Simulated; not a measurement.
# Mo2As4, PBE0: a self-consistent calculation at fixed positions

Program: an electronic-structure code (development build), plane waves with its own PAW datasets. The cell matches entry 1528382 of the Crystallography Open Database, at 1.011 times its volume per atom.

## Input

Lengths are in Å, energies in eV and positions fractional. Keys for the starting density, mixing and convergence are left out.

```yaml
crystal:
  lattice:
    - [0.0, 3.312536, 0.0]
    - [4.550722, -1.656268, 0.0]
    - [-0.753421, 1.656268, -6.752886]
  atoms:
    - { symbol: Mo, position: [0.8452, 0.3922, 0.7018] }
    - { symbol: Mo, position: [0.1548, 0.6078, 0.2982] }
    - { symbol: As, position: [0.1665, 0.2568, 0.9688] }
    - { symbol: As, position: [0.8785, 0.7432, 0.0312] }
    - { symbol: As, position: [0.5933, 0.8021, 0.6067] }
    - { symbol: As, position: [0.3979, 0.1979, 0.3933] }
kpoints:
  mp_grid: { grid: [4, 2, 2], shift: [0, 0, 0] }
magnetization:
  spin_polarized: false
scf:
  occupations: { method: fermi_dirac, width: 0.0567 }
hamiltonian:
  pseudopotentials: { kind: paw }
  xc: pbe0
basis:
  ecutwfc: 420
```

## Result

The hybrid ran on the mesh above. Its free energy and density were then corrected to a 6×4×3 mesh, by adding the change that a PBE run showed between the two meshes.

- Free energy: -29345.6559 eV per cell, -4890.9426 eV per atom (its zero depends on the PAW datasets)
- Valence electrons: 88
- k-points at the start of the run: 12
- Spin: not polarised

Electrons near each atom are the smooth valence density's integral over a sphere (radii in Å: Mo 1.40, As 1.40). The spheres may overlap, only waves up to 11 Å⁻¹ are summed, and the values aren't ionic charges.

| Atom | Electrons |
|---|---|
| Mo 1 | 12.80 |
| Mo 2 | 12.80 |
| As 3 | 14.30 |
| As 4 | 14.30 |
| As 5 | 14.20 |
| As 6 | 14.20 |

Long-wave Fourier components of the smooth valence density, as the integral over the cell of the density times exp(-iG·r), in electrons:

| h k l | d, Å | Re | Im |
|---|---|---|---|
| 0 0 1 | 6.753 | -1.95 | 0.00 |
| 0 1 0 | 4.523 | -9.61 | 0.00 |
| 0 1 -1 | 3.967 | -4.82 | 0.00 |
| 0 1 1 | 3.579 | -0.29 | 0.00 |
| 0 0 2 | 3.376 | 10.5 | 0.00 |
| 1 0 0 | 3.057 | 4.72 | -2.22 |
| 1 -1 1 | 3.057 | 4.72 | -2.22 |
| 1 0 1 | 3.006 | 5.96 | -1.99 |
| 1 -1 0 | 3.006 | 5.96 | -1.99 |
| 0 1 -2 | 2.862 | -10.1 | 0.00 |
| 1 0 -1 | 2.606 | 34.4 | -0.65 |
| 1 -1 2 | 2.606 | 34.4 | -0.65 |
| 0 1 2 | 2.572 | 27.7 | 0.00 |
| 1 0 2 | 2.515 | 21.8 | -2.00 |

This state isn't known to be the ground state.
